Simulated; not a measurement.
# Ag6S8P2, r2SCAN: a self-consistent calculation at fixed positions

Program: an electronic-structure code (development build), plane waves with its own PAW datasets. The cell is disordered. It was generated, and needn't be a real material.

## Input

Lengths are in Å, energies in eV and positions fractional. Keys for the starting density, mixing and convergence are left out.

```yaml
crystal:
  lattice:
    - [6.194271, 4.731169, 0.555922]
    - [-1.850945, 6.495435, -0.038487]
    - [1.797475, -0.548034, 7.681076]
  atoms:
    - { symbol: Ag, position: [0.742361, 0.206221, 0.300823] }
    - { symbol: Ag, position: [0.993177, 0.088487, 0.706268] }
    - { symbol: Ag, position: [0.964638, 0.512991, 0.125705] }
    - { symbol: Ag, position: [0.682283, 0.88187, 0.754114] }
    - { symbol: Ag, position: [0.290182, 0.493564, 0.439057] }
    - { symbol: Ag, position: [0.527773, 0.39549, 0.717771] }
    - { symbol: S, position: [0.304562, 0.610853, 0.088111] }
    - { symbol: S, position: [0.91754, 0.448964, 0.525075] }
    - { symbol: S, position: [0.45426, 0.191052, 0.092805] }
    - { symbol: S, position: [0.582379, 0.659096, 0.470707] }
    - { symbol: S, position: [0.681176, 0.395515, 0.008644] }
    - { symbol: S, position: [0.463712, 0.067076, 0.496185] }
    - { symbol: S, position: [0.004033, 0.840163, 0.371801] }
    - { symbol: S, position: [0.280276, 0.179517, 0.841477] }
    - { symbol: P, position: [0.179616, 0.099533, 0.285669] }
    - { symbol: P, position: [0.542269, 0.807699, 0.180201] }
kpoints:
  mp_grid: { grid: [3, 3, 3], shift: [0.0, 0.5, 0.0] }
magnetization:
  spin_polarized: false
scf:
  occupations: { method: fermi_dirac }
  lower_state_search: "off"
hamiltonian:
  pseudopotentials: { kind: paw }
  xc: r2scan
basis:
  ecutwfc: 500
```

## Result

- Free energy: -54378.5729 eV per cell, -3398.6608 eV per atom (its zero depends on the PAW datasets)
- Energy extrapolated to zero smearing: -54378.4422 eV per cell
- Valence electrons: 172
- k-points at the start of the run: 14
- Spin: not polarised

Electrons near each atom are the smooth valence density's integral over a sphere (radii in Å: Ag 1.40, S 1.32, P 1.39). The spheres may overlap, only waves up to 11 Å⁻¹ are summed, and the values aren't ionic charges.

| Atom | Electrons |
|---|---|
| Ag 1 | 17.84 |
| Ag 2 | 17.78 |
| Ag 3 | 17.79 |
| Ag 4 | 17.78 |
| Ag 5 | 17.84 |
| Ag 6 | 17.83 |
| S 7 | 5.03 |
| S 8 | 5.06 |
| S 9 | 5.08 |
| S 10 | 5.09 |
| S 11 | 5.12 |
| S 12 | 5.08 |
| S 13 | 5.08 |
| S 14 | 5.03 |
| P 15 | 3.95 |
| P 16 | 4.02 |

Long-wave Fourier components of the smooth valence density, as the integral over the cell of the density times exp(-iG·r), in electrons:

| h k l | d, Å | Re | Im |
|---|---|---|---|
| 0 0 1 | 7.527 | -18.8 | 2.63 |
| 1 0 0 | 6.990 | -6.89 | 18.5 |
| 0 1 0 | 6.120 | -15.4 | -26.4 |
| 1 0 1 | 6.024 | -1.77 | -7.43 |
| 1 1 0 | 5.951 | 9.89 | 18.2 |
| 0 1 -1 | 5.396 | -2.00 | -19.4 |
| 1 1 1 | 4.696 | -15.0 | -7.02 |
| 1 1 -1 | 4.641 | -22.6 | -15.1 |
| 1 0 -1 | 4.532 | 13.2 | 19.4 |
| 0 1 1 | 4.289 | -2.06 | 25.8 |
| 1 -1 1 | 3.978 | -19.3 | 30.1 |
| 1 -1 0 | 3.889 | 3.56 | 15.5 |
| 1 0 2 | 3.781 | 4.87 | -43.0 |
| 0 0 2 | 3.764 | -30.3 | -8.66 |

This state isn't known to be the ground state.
